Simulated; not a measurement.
# HgS4Cd, a composed functional: a self-consistent calculation at fixed positions

Program: an electronic-structure code (development build), plane waves with its own PAW datasets. The cell is disordered. It was generated, and needn't be a real material.

## Input

Lengths are in Å, energies in eV and positions fractional. Keys for the starting density, mixing and convergence are left out.

```yaml
crystal:
  lattice:
    - [6.68731, -0.023152, -0.193819]
    - [-0.192192, 7.301345, -0.050492]
    - [0.218112, 0.783921, 6.311211]
  atoms:
    - { symbol: Hg, position: [0.932261, 0.144057, 0.651514] }
    - { symbol: S, position: [0.951864, 0.632393, 0.789397] }
    - { symbol: S, position: [0.194514, 0.147607, 0.149903] }
    - { symbol: S, position: [0.658539, 0.388457, 0.189375] }
    - { symbol: S, position: [0.4392, 0.331716, 0.695189] }
    - { symbol: Cd, position: [0.453746, 0.833714, 0.561806] }
kpoints:
  mp_grid: { grid: [3, 3, 3], shift: [0.0, 0.5, 0.5] }
magnetization:
  spin_polarized: false
scf:
  occupations: { method: fermi_dirac }
  lower_state_search: "off"
hamiltonian:
  pseudopotentials: { kind: paw }
  xc: { exchange: r2scan, correlation: pbe }
basis:
  ecutwfc: 500
```

## Result

- Free energy: -25704.5162 eV per cell, -4284.0860 eV per atom (its zero depends on the PAW datasets)
- Energy extrapolated to zero smearing: -25704.3223 eV per cell
- Valence electrons: 64
- k-points at the start of the run: 14
- Spin: not polarised

Electrons near each atom are the smooth valence density's integral over a sphere (radii in Å: Hg 1.40, S 1.32, Cd 1.40). The spheres may overlap, only waves up to 11 Å⁻¹ are summed, and the values aren't ionic charges.

| Atom | Electrons |
|---|---|
| Hg 1 | 18.28 |
| S 2 | 4.78 |
| S 3 | 4.76 |
| S 4 | 4.70 |
| S 5 | 4.75 |
| Cd 6 | 18.29 |

Long-wave Fourier components of the smooth valence density, as its integral over the cell times exp(-iG·r), in electrons:

| h k l | d, Å | Re | Im |
|---|---|---|---|
| 0 1 0 | 7.252 | 13.4 | -6.77 |
| 1 0 0 | 6.687 | -1.74 | 1.30 |
| 0 0 1 | 6.321 | -22.3 | 22.0 |
| 0 1 1 | 5.064 | -13.5 | 0.63 |
| 1 -1 0 | 4.992 | -3.02 | 15.0 |
| 1 1 0 | 4.843 | 9.18 | -22.0 |
| 1 0 1 | 4.613 | 4.98 | 7.43 |
| 1 0 -1 | 4.574 | 11.7 | -6.78 |
| 0 1 -1 | 4.513 | -13.0 | -14.0 |
| 1 -1 -1 | 4.065 | 23.8 | -17.9 |
| 1 1 1 | 4.009 | -2.58 | 20.3 |
| 1 -1 1 | 3.785 | -5.63 | -22.2 |
| 1 1 -1 | 3.698 | -7.75 | 9.48 |
| 0 2 0 | 3.626 | -13.1 | -1.52 |

This state isn't known to be the ground state.
